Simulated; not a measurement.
# Te2U2O2, PBE +U: a self-consistent calculation at fixed positions

Program: an electronic-structure code (development build), plane waves with its own PAW datasets. The cell matches entry 1535734 of the Crystallography Open Database, at 1.018 times its volume per atom.

## Input

Lengths are in Å, energies in eV and positions fractional. Keys for the starting density, mixing and convergence are left out.

```yaml
crystal:
  lattice:
    - [4.0361, 0.0, 0.0]
    - [0.0, 4.0361, 0.0]
    - [0.0, 0.0, 7.546059]
  atoms:
    - { symbol: Te, position: [0.0, 0.5, 0.635] }
    - { symbol: Te, position: [0.5, 0.0, 0.365] }
    - { symbol: U, position: [0.0, 0.5, 0.17], spin: 2.0 }
    - { symbol: U, position: [0.5, 0.0, 0.83], spin: 2.0 }
    - { symbol: O, position: [0.0, 0.0, 0.0] }
    - { symbol: O, position: [0.5, 0.5, 0.0] }
kpoints:
  mp_grid: { grid: [5, 5, 3], shift: [0.5, 0.5, 0.5] }
magnetization:
  spin_polarized: true
scf:
  occupations: { method: fermi_dirac }
hamiltonian:
  pseudopotentials: { kind: paw }
  xc: pbe
  hubbard:
    projectors: all-electron-ortho-atomic
    sites: [{ species: U, l: f, u_eff: 7.5 }]
    double_counting: amf
basis:
  ecutwfc: 420
```

## Result

- Free energy: -43293.4468 eV per cell, -7215.5745 eV per atom (its zero depends on the PAW datasets)
- Energy extrapolated to zero smearing: -43293.4015 eV per cell
- Valence electrons: 72
- k-points at the start of the run: 38 (the crystal's symmetry wasn't imposed)
- Spin: collinear
- Total spin moment of the cell: about 1.0 μB

Electrons near each atom are the smooth valence density's integral over a sphere (radii in Å: Te 1.40, U 1.40, O 0.95). The spheres may overlap, only waves up to 11 Å⁻¹ are summed, and the values aren't ionic charges. The spin moments are the program's own, from other spheres that don't overlap.

| Atom | Electrons | Spin moment, μB |
|---|---|---|
| Te 1 | 14.17 | -0.22 |
| Te 2 | 14.17 | -0.22 |
| U 3 | 11.04 | 0.71 |
| U 4 | 11.04 | 0.71 |
| O 5 | 5.71 | -0.04 |
| O 6 | 5.71 | -0.04 |

Long-wave Fourier components of the smooth valence density, as the integral over the cell of the density times exp(-iG·r), in electrons:

| h k l | d, Å | Re | Im |
|---|---|---|---|
| 0 0 1 | 7.546 | 3.78 | 0.00 |
| 0 0 2 | 3.773 | -0.89 | 0.00 |
| 0 1 1 | 3.559 | 0.00 | -3.61 |
| 0 1 -1 | 3.559 | 0.00 | 3.61 |
| 1 0 1 | 3.559 | 0.00 | 3.61 |
| 1 0 -1 | 3.559 | 0.00 | -3.61 |
| 1 1 0 | 2.854 | -19.6 | 0.00 |
| 1 -1 0 | 2.854 | -19.5 | 0.00 |
| 0 1 2 | 2.756 | 0.00 | 25.5 |
| 0 1 -2 | 2.756 | 0.00 | -25.5 |
| 1 0 2 | 2.756 | 0.00 | -25.5 |
| 1 0 -2 | 2.756 | 0.00 | 25.5 |
| 1 1 1 | 2.669 | 15.0 | 0.00 |
| 1 1 -1 | 2.669 | 15.0 | 0.00 |

This state isn't known to be the ground state. An open f shell has many self-consistent states, and a run often ends in a higher one.
